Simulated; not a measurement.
# Ag4Yb2, PBEsol: a self-consistent calculation at fixed positions

Program: an electronic-structure code (development build), plane waves with its own PAW datasets. The cell matches entry 1509726 of the Crystallography Open Database, at 1.026 times its volume per atom.

## Input

Lengths are in Å, energies in eV and positions fractional. Keys for the starting density, mixing and convergence are left out.

```yaml
crystal:
  lattice:
    - [-2.3553779, 3.63265734, 4.12380229]
    - [2.3553779, -3.63265734, 4.12380229]
    - [2.3553779, 3.63265734, -4.12380229]
  atoms:
    - { symbol: Ag, position: [0.23, 0.17, 0.06] }
    - { symbol: Ag, position: [0.61, 0.17, 0.44] }
    - { symbol: Ag, position: [0.77, 0.83, 0.94] }
    - { symbol: Ag, position: [0.39, 0.83, 0.56] }
    - { symbol: Yb, position: [0.89, 0.64, 0.25] }
    - { symbol: Yb, position: [0.11, 0.36, 0.75] }
kpoints:
  mp_grid: { grid: [4, 5, 5], shift: [0.5, 0.5, 0.0] }
magnetization:
  spin_polarized: false
scf:
  occupations: { method: cold, width: 0.1232 }
  lower_state_search: "off"
hamiltonian:
  pseudopotentials: { kind: paw }
  xc: pbesol
basis:
  ecutwfc: 420
```

## Result

- Free energy: -57441.0532 eV per cell, -9573.5089 eV per atom (its zero depends on the PAW datasets)
- Energy extrapolated to zero smearing: -57441.1526 eV per cell
- Valence electrons: 124
- k-points at the start of the run: 50
- Spin: not polarised

Electrons near each atom are the smooth valence density's integral over a sphere (radii in Å: Ag 1.40, Yb 1.40). The spheres may overlap, only waves up to 11 Å⁻¹ are summed, and the values aren't ionic charges.

| Atom | Electrons |
|---|---|
| Ag 1 | 18.13 |
| Ag 2 | 18.13 |
| Ag 3 | 18.13 |
| Ag 4 | 18.13 |
| Yb 5 | 22.14 |
| Yb 6 | 22.14 |

Long-wave Fourier components of the smooth valence density, as its integral over the cell times exp(-iG·r), in electrons:

| h k l | d, Å | Re | Im |
|---|---|---|---|
| 0 1 -1 | 5.452 | -10.8 | 0.00 |
| 1 0 0 | 5.452 | 10.8 | 0.00 |
| 1 1 -1 | 4.124 | -39.8 | 0.00 |
| 0 1 0 | 4.090 | 4.80 | 0.00 |
| 1 0 -1 | 4.090 | 4.80 | 0.00 |
| 1 -1 1 | 3.633 | 5.35 | 0.00 |
| 0 2 -1 | 2.853 | 46.3 | 0.00 |
| 1 1 0 | 2.853 | -46.3 | 0.00 |
| 1 1 -2 | 2.853 | 46.3 | 0.00 |
| 2 0 -1 | 2.853 | -46.3 | 0.00 |
| 0 2 -2 | 2.726 | -12.5 | 0.00 |
| 2 0 0 | 2.726 | -12.5 | 0.00 |
| 0 1 -2 | 2.716 | 36.1 | 0.00 |
| 1 0 1 | 2.716 | 36.1 | 0.00 |

This state isn't known to be the ground state.
